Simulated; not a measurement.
# K2Ni2I6, a composed functional: a self-consistent calculation at fixed positions

Program: an electronic-structure code (development build), plane waves with its own PAW datasets. The cell is a known structure type with other elements put in, at an estimated volume. It was generated, and needn't be a real material.

## Input

Lengths are in Å, energies in eV and positions fractional. Keys for the starting density, mixing and convergence are left out.

```yaml
crystal:
  lattice:
    - [7.827323, 0.0, 0.0]
    - [-3.913661, 6.778663, 0.0]
    - [0.0, 0.0, 6.557324]
  atoms:
    - { symbol: K, position: [0.3333, 0.6667, 0.75] }
    - { symbol: K, position: [0.6666, 0.3333, 0.25] }
    - { symbol: Ni, position: [0.0, 0.0, 0.0] }
    - { symbol: Ni, position: [0.0, 0.0, 0.5] }
    - { symbol: I, position: [0.15948, 0.31895, 0.25] }
    - { symbol: I, position: [0.84053, 0.15948, 0.75] }
    - { symbol: I, position: [0.68105, 0.84053, 0.25] }
    - { symbol: I, position: [0.84052, 0.68105, 0.75] }
    - { symbol: I, position: [0.15947, 0.84052, 0.25] }
    - { symbol: I, position: [0.31895, 0.15947, 0.75] }
kpoints:
  mp_grid: { grid: [3, 3, 3], shift: [0.0, 0.0, 0.0] }
magnetization:
  spin_polarized: false
scf:
  occupations: { method: cold, width: 0.0124 }
  lower_state_search: "off"
hamiltonian:
  pseudopotentials: { kind: paw }
  xc: { exchange: slater, correlation: pbe }
basis:
  ecutwfc: 420
```

## Result

- Free energy: -58212.7130 eV per cell, -5821.2713 eV per atom (its zero depends on the PAW datasets)
- Energy extrapolated to zero smearing: -58212.7130 eV per cell
- Valence electrons: 156
- k-points at the start of the run: 8
- Spin: not polarised

Electrons near each atom are the smooth valence density's integral over a sphere (radii in Å: K 1.40, Ni 1.38, I 1.40). The spheres may overlap, only waves up to 11 Å⁻¹ are summed, and the values aren't ionic charges.

| Atom | Electrons |
|---|---|
| K 1 | 7.78 |
| K 2 | 7.78 |
| Ni 3 | 17.37 |
| Ni 4 | 17.37 |
| I 5 | 15.05 |
| I 6 | 15.05 |
| I 7 | 15.05 |
| I 8 | 15.05 |
| I 9 | 15.05 |
| I 10 | 15.05 |

Long-wave Fourier components of the smooth valence density, as its integral over the cell times exp(-iG·r), in electrons:

| h k l | d, Å | Re | Im |
|---|---|---|---|
| 0 1 0 | 6.779 | 46.0 | 0.00 |
| 1 0 0 | 6.779 | 46.0 | 0.00 |
| 1 -1 0 | 6.779 | 46.0 | 0.00 |
| 0 1 1 | 4.713 | 9.28 | 0.00 |
| 0 1 -1 | 4.713 | -9.28 | 0.00 |
| 1 0 1 | 4.713 | -9.28 | 0.00 |
| 1 0 -1 | 4.713 | 9.28 | 0.00 |
| 1 -1 1 | 4.713 | 9.28 | 0.00 |
| 1 -1 -1 | 4.713 | -9.28 | 0.00 |
| 1 1 0 | 3.914 | 18.0 | 0.00 |
| 1 -2 0 | 3.914 | 18.0 | 0.00 |
| 2 -1 0 | 3.914 | 18.0 | 0.01 |
| 0 2 0 | 3.389 | -9.96 | 0.00 |
| 2 0 0 | 3.389 | -9.96 | 0.00 |

This state isn't known to be the ground state.
